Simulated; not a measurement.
# Br6HfCs2, a composed functional: a self-consistent calculation at fixed positions

Program: an electronic-structure code (development build), plane waves with its own PAW datasets. The cell is a known structure type with other elements put in, at an estimated volume. It was generated, and needn't be a real material.

## Input

Lengths are in Å, energies in eV and positions fractional. Keys for the starting density, mixing and convergence are left out.

```yaml
crystal:
  lattice:
    - [0.0, 5.331386, 5.331386]
    - [5.331386, 0.0, 5.331386]
    - [5.331386, 5.331386, 0.0]
  atoms:
    - { symbol: Br, position: [0.7563, 0.2437, 0.2437] }
    - { symbol: Br, position: [0.2437, 0.7563, 0.2437] }
    - { symbol: Br, position: [0.2437, 0.7563, 0.7563] }
    - { symbol: Br, position: [0.7563, 0.2437, 0.7563] }
    - { symbol: Br, position: [0.2437, 0.2437, 0.7563] }
    - { symbol: Br, position: [0.7563, 0.7563, 0.2437] }
    - { symbol: Hf, position: [0.0, 0.0, 0.0] }
    - { symbol: Cs, position: [0.25, 0.25, 0.25] }
    - { symbol: Cs, position: [0.75, 0.75, 0.75] }
kpoints:
  mp_grid: { grid: [3, 3, 3], shift: [0.0, 0.0, 0.0] }
magnetization:
  spin_polarized: false
scf:
  occupations: { method: fermi_dirac }
  lower_state_search: "off"
hamiltonian:
  pseudopotentials: { kind: paw }
  xc: { exchange: pbe, correlation: pbe }
basis:
  ecutwfc: 420
```

## Result

- Free energy: -43776.9848 eV per cell, -4864.1094 eV per atom (its zero depends on the PAW datasets)
- Energy extrapolated to zero smearing: -43776.9848 eV per cell
- Valence electrons: 86
- k-points at the start of the run: 4
- Spin: not polarised

Electrons near each atom are the smooth valence density's integral over a sphere (radii in Å: Br 1.40, Hf 1.40, Cs 1.40). The spheres may overlap, only waves up to 11 Å⁻¹ are summed, and the values aren't ionic charges.

| Atom | Electrons |
|---|---|
| Br 1 | 6.14 |
| Br 2 | 6.14 |
| Br 3 | 6.14 |
| Br 4 | 6.14 |
| Br 5 | 6.14 |
| Br 6 | 6.14 |
| Hf 7 | 23.90 |
| Cs 8 | 6.69 |
| Cs 9 | 6.69 |

Long-wave Fourier components of the smooth valence density, as its integral over the cell times exp(-iG·r), in electrons:

| h k l | d, Å | Re | Im |
|---|---|---|---|
| 0 0 1 | 6.156 | 24.4 | 0.00 |
| 0 1 0 | 6.156 | 24.4 | 0.00 |
| 1 0 0 | 6.156 | 24.4 | 0.00 |
| 1 1 1 | 6.156 | 24.4 | 0.00 |
| 0 1 1 | 5.331 | 20.8 | 0.00 |
| 1 0 1 | 5.331 | 20.8 | 0.00 |
| 1 1 0 | 5.331 | 20.8 | 0.00 |
| 0 1 -1 | 3.770 | 20.2 | 0.00 |
| 1 0 -1 | 3.770 | 20.2 | 0.00 |
| 1 1 2 | 3.770 | 20.2 | 0.00 |
| 1 2 1 | 3.770 | 20.2 | 0.00 |
| 1 -1 0 | 3.770 | 20.2 | 0.00 |
| 2 1 1 | 3.770 | 20.2 | 0.00 |
| 0 1 2 | 3.215 | 17.7 | 0.00 |

This state isn't known to be the ground state.
